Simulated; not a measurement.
# Se4Mo4Sb2, PBE: a self-consistent calculation at fixed positions

Program: an electronic-structure code (development build), plane waves with its own PAW datasets. The cell is a known structure type with other elements put in, then strained and with its atoms displaced. It was generated, and needn't be a real material.

## Input

Lengths are in Å, energies in eV and positions fractional. Keys for the starting density, mixing and convergence are left out.

```yaml
crystal:
  lattice:
    - [6.67279, 0.081775, -0.184252]
    - [0.03998, 3.265196, 0.018331]
    - [-2.808835, 0.020647, 9.68776]
  atoms:
    - { symbol: Se, position: [0.274773, 0.23938, 0.985696] }
    - { symbol: Se, position: [0.723308, 0.754352, 0.012211] }
    - { symbol: Mo, position: [0.662734, 0.248648, 0.469908] }
    - { symbol: Mo, position: [0.336715, 0.739162, 0.519711] }
    - { symbol: Sb, position: [0.000767, 0.25893, 0.336665] }
    - { symbol: Sb, position: [0.995029, 0.750144, 0.663933] }
    - { symbol: Se, position: [0.521536, 0.264737, 0.691325] }
    - { symbol: Se, position: [0.469453, 0.735252, 0.307841] }
    - { symbol: Mo, position: [0.89122, 0.252128, 0.878502] }
    - { symbol: Mo, position: [0.107461, 0.772308, 0.114917] }
kpoints:
  mp_grid: { grid: [3, 6, 2], shift: [0.0, 0.5, 0.5] }
magnetization:
  spin_polarized: false
scf:
  occupations: { method: fermi_dirac }
  lower_state_search: "off"
hamiltonian:
  pseudopotentials: { kind: paw }
  xc: pbe
basis:
  ecutwfc: 420
```

## Result

- Free energy: -54672.2591 eV per cell, -5467.2259 eV per atom (its zero depends on the PAW datasets)
- Energy extrapolated to zero smearing: -54672.1983 eV per cell
- Valence electrons: 150
- k-points at the start of the run: 18
- Spin: not polarised

Electrons near each atom are the smooth valence density's integral over a sphere (radii in Å: Se 1.40, Mo 1.40, Sb 1.40). The spheres may overlap, only waves up to 11 Å⁻¹ are summed, and the values aren't ionic charges.

| Atom | Electrons |
|---|---|
| Se 1 | 15.17 |
| Se 2 | 15.13 |
| Mo 3 | 12.76 |
| Mo 4 | 12.77 |
| Sb 5 | 13.12 |
| Sb 6 | 13.12 |
| Se 7 | 15.32 |
| Se 8 | 15.42 |
| Mo 9 | 12.70 |
| Mo 10 | 12.71 |

Long-wave Fourier components of the smooth valence density, as its integral over the cell times exp(-iG·r), in electrons:

| h k l | d, Å | Re | Im |
|---|---|---|---|
| 0 0 1 | 9.606 | -1.55 | -0.24 |
| 1 0 0 | 6.356 | -0.93 | -0.43 |
| 1 0 -1 | 6.250 | 27.7 | -0.50 |
| 0 0 2 | 4.803 | 18.1 | 1.72 |
| 1 0 1 | 4.684 | 7.99 | 0.56 |
| 1 0 -2 | 4.559 | 6.61 | 0.02 |
| 1 0 2 | 3.369 | -11.6 | -0.74 |
| 2 0 -1 | 3.336 | -21.4 | -1.64 |
| 1 0 -3 | 3.291 | -10.2 | -0.11 |
| 0 1 0 | 3.264 | -1.01 | -0.07 |
| 0 0 3 | 3.202 | 36.1 | -1.58 |
| 2 0 0 | 3.178 | 14.5 | 1.43 |
| 2 0 -2 | 3.125 | -35.1 | -0.65 |
| 0 1 1 | 3.102 | 18.3 | -0.20 |

This state isn't known to be the ground state.
